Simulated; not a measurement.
# Cr3AlB4, r2SCAN +U with spin-orbit coupling: a self-consistent calculation at fixed positions

Program: an electronic-structure code (development build), plane waves with its own PAW datasets. The cell is strained, with displaced atoms. It was generated, and needn't be a real material.

## Input

Lengths are in Å, energies in eV and positions fractional. Keys for the starting density, mixing and convergence are left out.

```yaml
crystal:
  lattice:
    - [3.068329, 0.019691, 0.02384]
    - [0.052928, 8.269579, 0.072707]
    - [0.02368, 0.026868, 2.997949]
  atoms:
    - { symbol: Cr, position: [0.007323, 0.318965, 0.004077], spin: 3, spin_axis: [0.0079, 0.00896, 0.99993] }
    - { symbol: Cr, position: [0.00068, 0.697726, 0.015168], spin: -3, spin_axis: [0.0079, 0.00896, 0.99993] }
    - { symbol: Al, position: [0.505286, 0.499718, 0.494194] }
    - { symbol: B, position: [0.492003, 0.209515, 0.506295] }
    - { symbol: B, position: [0.500323, 0.788494, 0.495427] }
    - { symbol: B, position: [0.989052, 0.105177, 0.497724] }
    - { symbol: B, position: [0.006704, 0.895037, 0.495355] }
    - { symbol: Cr, position: [0.481952, 0.999292, 0.982712], spin: 3, spin_axis: [0.0079, 0.00896, 0.99993] }
kpoints:
  mp_grid: { grid: [6, 2, 6], shift: [0.5, 0.5, 0.0] }
magnetization:
  noncollinear: true
  spin_orbit: true
scf:
  occupations: { method: cold, width: 0.0822 }
hamiltonian:
  pseudopotentials: { kind: paw_fr }
  xc: r2scan
  hubbard:
    projectors: all-electron-ortho-atomic
    sites: [{ species: Cr, l: d, u_eff: 1.24 }]
basis:
  ecutwfc: 500
```

## Result

- Free energy: -11310.3094 eV per cell, -1413.7887 eV per atom (its zero depends on the PAW datasets)
- Energy extrapolated to zero smearing: -11310.3096 eV per cell
- Valence electrons: 57
- k-points at the start of the run: 72
- Spin: spinor wavefunctions
- Total spin moment of the cell: about (0.0, 0.0, -3.8) μB

Electrons near each atom are the smooth valence density's integral over a sphere (radii in Å: Cr 1.40, Al 1.40, B 1.15). The spheres may overlap, only waves up to 11 Å⁻¹ are summed, and the values aren't ionic charges. The spin moments are the program's own, under a smooth weight round each atom that overlaps its neighbours', so an atom can show some of a neighbour's spin and they needn't add up to the total.

| Atom | Electrons | Spin moment (x, y, z), μB |
|---|---|---|
| Cr 1 | 13.68 | -0.02, -0.03, -2.81 |
| Cr 2 | 13.78 | -0.02, -0.02, -2.69 |
| Al 3 | 2.48 | 0.00, 0.00, -0.01 |
| B 4 | 3.25 | 0.00, 0.00, 0.03 |
| B 5 | 3.30 | 0.00, 0.00, -0.01 |
| B 6 | 3.43 | 0.00, 0.00, -0.01 |
| B 7 | 3.48 | 0.00, 0.00, -0.03 |
| Cr 8 | 13.94 | 0.02, 0.02, 2.03 |

Eigenvalues of the Hubbard occupation matrices (spin and orbital together):

- Cr 1 3d: 0.13 0.16 0.18 0.19 0.24 0.74 0.81 0.82 0.88 0.94
- Cr 2 3d: 0.14 0.14 0.20 0.22 0.27 0.71 0.79 0.81 0.88 0.92
- Cr 8 3d: 0.15 0.21 0.30 0.33 0.35 0.55 0.61 0.69 0.82 0.96

Long-wave Fourier components of the smooth valence density, as the integral over the cell of the density times exp(-iG·r), in electrons:

| h k l | d, Å | Re | Im |
|---|---|---|---|
| 0 1 0 | 8.268 | 6.54 | 0.58 |
| 0 2 0 | 4.134 | -6.19 | 1.76 |
| 1 0 0 | 3.068 | 9.03 | -1.60 |
| 0 0 1 | 2.997 | 22.0 | -0.19 |
| 1 1 0 | 2.888 | -14.3 | -0.54 |
| 1 -1 0 | 2.865 | -13.6 | -1.17 |
| 0 1 1 | 2.834 | 0.68 | 1.71 |
| 0 1 -1 | 2.802 | -0.73 | -0.99 |
| 0 3 0 | 2.756 | 21.8 | -2.49 |
| 1 2 0 | 2.479 | -17.3 | 0.59 |
| 1 -2 0 | 2.449 | -17.9 | -1.78 |
| 0 2 1 | 2.447 | -2.74 | 2.97 |
| 0 2 -1 | 2.407 | -2.18 | -0.27 |
| 1 0 1 | 2.161 | 7.20 | -2.84 |

This state isn't known to be the ground state.
